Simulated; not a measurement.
# Pb2IrSe4, a composed functional: a self-consistent calculation at fixed positions

Program: an electronic-structure code (development build), plane waves with its own PAW datasets. The cell is a known structure type with other elements put in, at an estimated volume. It was generated, and needn't be a real material.

## Input

Lengths are in Å, energies in eV and positions fractional. Keys for the starting density, mixing and convergence are left out.

```yaml
crystal:
  lattice:
    - [0.0, 6.02690556, 0.0]
    - [6.02690556, 0.0, 0.0]
    - [3.01345228, 3.01345228, -5.6700215]
  atoms:
    - { symbol: Pb, position: [0.75, 0.25, 0.5] }
    - { symbol: Ir, position: [0.0, 0.0, 0.0] }
    - { symbol: Se, position: [0.403, 0.413, 0.724] }
    - { symbol: Se, position: [0.587, 0.127, 0.276] }
    - { symbol: Se, position: [0.873, 0.863, 0.724] }
    - { symbol: Se, position: [0.137, 0.597, 0.276] }
    - { symbol: Pb, position: [0.5, 0.5, 0.0] }
kpoints:
  mp_grid: { grid: [4, 4, 3], shift: [0.0, 0.0, 0.5] }
magnetization:
  spin_polarized: false
scf:
  occupations: { method: methfessel_paxton, width: 0.0222 }
  lower_state_search: "off"
hamiltonian:
  pseudopotentials: { kind: paw }
  xc: { exchange: { b88: 0.11, pbe: 0.89 }, correlation: lda }
basis:
  ecutwfc: 420
```

## Result

- Free energy: -58076.5671 eV per cell, -8296.6524 eV per atom (its zero depends on the PAW datasets)
- Energy extrapolated to zero smearing: -58076.5666 eV per cell
- Valence electrons: 109
- k-points at the start of the run: 26
- Spin: not polarised

Electrons near each atom are the smooth valence density's integral over a sphere (radii in Å: Pb 1.40, Ir 1.40, Se 1.40). The spheres may overlap, only waves up to 11 Å⁻¹ are summed, and the values aren't ionic charges.

| Atom | Electrons |
|---|---|
| Pb 1 | 12.32 |
| Ir 2 | 15.51 |
| Se 3 | 15.10 |
| Se 4 | 15.10 |
| Se 5 | 15.10 |
| Se 6 | 15.10 |
| Pb 7 | 12.32 |

Long-wave Fourier components of the smooth valence density, as its integral over the cell times exp(-iG·r), in electrons:

| h k l | d, Å | Re | Im |
|---|---|---|---|
| 0 0 1 | 5.670 | 5.28 | 0.00 |
| 0 1 0 | 5.322 | -1.30 | -9.65 |
| 1 0 0 | 5.322 | -1.30 | 9.65 |
| 0 1 1 | 5.322 | -1.31 | 9.65 |
| 1 0 1 | 5.322 | -1.30 | -9.65 |
| 1 1 1 | 4.262 | 13.6 | 0.00 |
| 1 -1 0 | 4.262 | 13.6 | 0.00 |
| 1 1 2 | 3.407 | 27.9 | -45.6 |
| 1 1 0 | 3.407 | 27.9 | 45.6 |
| 1 -1 1 | 3.407 | 27.9 | 45.6 |
| 1 -1 -1 | 3.407 | 27.9 | -45.6 |
| 0 1 -1 | 3.202 | 7.53 | 8.56 |
| 1 0 -1 | 3.202 | 7.53 | -8.56 |
| 0 1 2 | 3.202 | 7.53 | -8.56 |

This state isn't known to be the ground state.
